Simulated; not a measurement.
# Ho2B2Sn2, r2SCAN: a self-consistent calculation at fixed positions

Program: an electronic-structure code (development build), plane waves with its own PAW datasets. The cell is a known structure type with other elements put in, then strained and with its atoms displaced. It was generated, and needn't be a real material.

## Input

Lengths are in Å, energies in eV and positions fractional. Keys for the starting density, mixing and convergence are left out.

```yaml
crystal:
  lattice:
    - [2.255081, 3.941472, -0.011256]
    - [-2.263308, 3.946223, -0.03791]
    - [0.042862, -0.045647, 7.273498]
  atoms:
    - { symbol: Ho, position: [0.098125, 0.954965, 0.265955] }
    - { symbol: Ho, position: [0.969894, 0.068858, 0.758255] }
    - { symbol: B, position: [0.363154, 0.358153, 0.072249] }
    - { symbol: B, position: [0.704837, 0.645073, 0.549947] }
    - { symbol: Sn, position: [0.330678, 0.318706, 0.478354] }
    - { symbol: Sn, position: [0.660793, 0.654711, 0.97703] }
kpoints:
  mp_grid: { grid: [5, 5, 3], shift: [0.0, 0.0, 0.5] }
magnetization:
  spin_polarized: false
scf:
  occupations: { method: gaussian, width: 0.1599 }
  lower_state_search: standard
hamiltonian:
  pseudopotentials: { kind: paw }
  xc: r2scan
basis:
  ecutwfc: 500
```

## Result

- Free energy: -35043.9400 eV per cell, -5840.6567 eV per atom (its zero depends on the PAW datasets)
- Energy extrapolated to zero smearing: -35043.7333 eV per cell
- Valence electrons: 76
- k-points at the start of the run: 38
- Spin: not polarised

Electrons near each atom are the smooth valence density's integral over a sphere (radii in Å: Ho 1.40, B 1.15, Sn 1.40). The spheres may overlap, only waves up to 11 Å⁻¹ are summed, and the values aren't ionic charges.

| Atom | Electrons |
|---|---|
| Ho 1 | 18.98 |
| Ho 2 | 18.96 |
| B 3 | 2.29 |
| B 4 | 2.29 |
| Sn 5 | 12.36 |
| Sn 6 | 12.36 |

Long-wave Fourier components of the smooth valence density, as its integral over the cell times exp(-iG·r), in electrons:

| h k l | d, Å | Re | Im |
|---|---|---|---|
| 0 0 1 | 7.273 | -1.07 | -0.17 |
| 1 1 0 | 3.944 | 19.0 | -9.86 |
| 0 1 0 | 3.924 | 17.3 | -3.02 |
| 1 0 0 | 3.917 | 16.5 | -6.07 |
| 0 0 2 | 3.636 | -9.43 | 7.45 |
| 1 1 -1 | 3.485 | -0.40 | -13.1 |
| 0 1 -1 | 3.477 | -9.25 | 13.5 |
| 1 0 1 | 3.454 | -16.1 | 16.7 |
| 1 1 1 | 3.449 | 3.87 | -12.1 |
| 1 0 -1 | 3.443 | 13.2 | 11.2 |
| 0 1 1 | 3.430 | 5.16 | 11.7 |
| 1 1 -2 | 2.690 | -33.1 | 4.14 |
| 0 1 -2 | 2.689 | -30.7 | -1.13 |
| 1 0 2 | 2.670 | -28.8 | 6.76 |

This state isn't known to be the ground state.
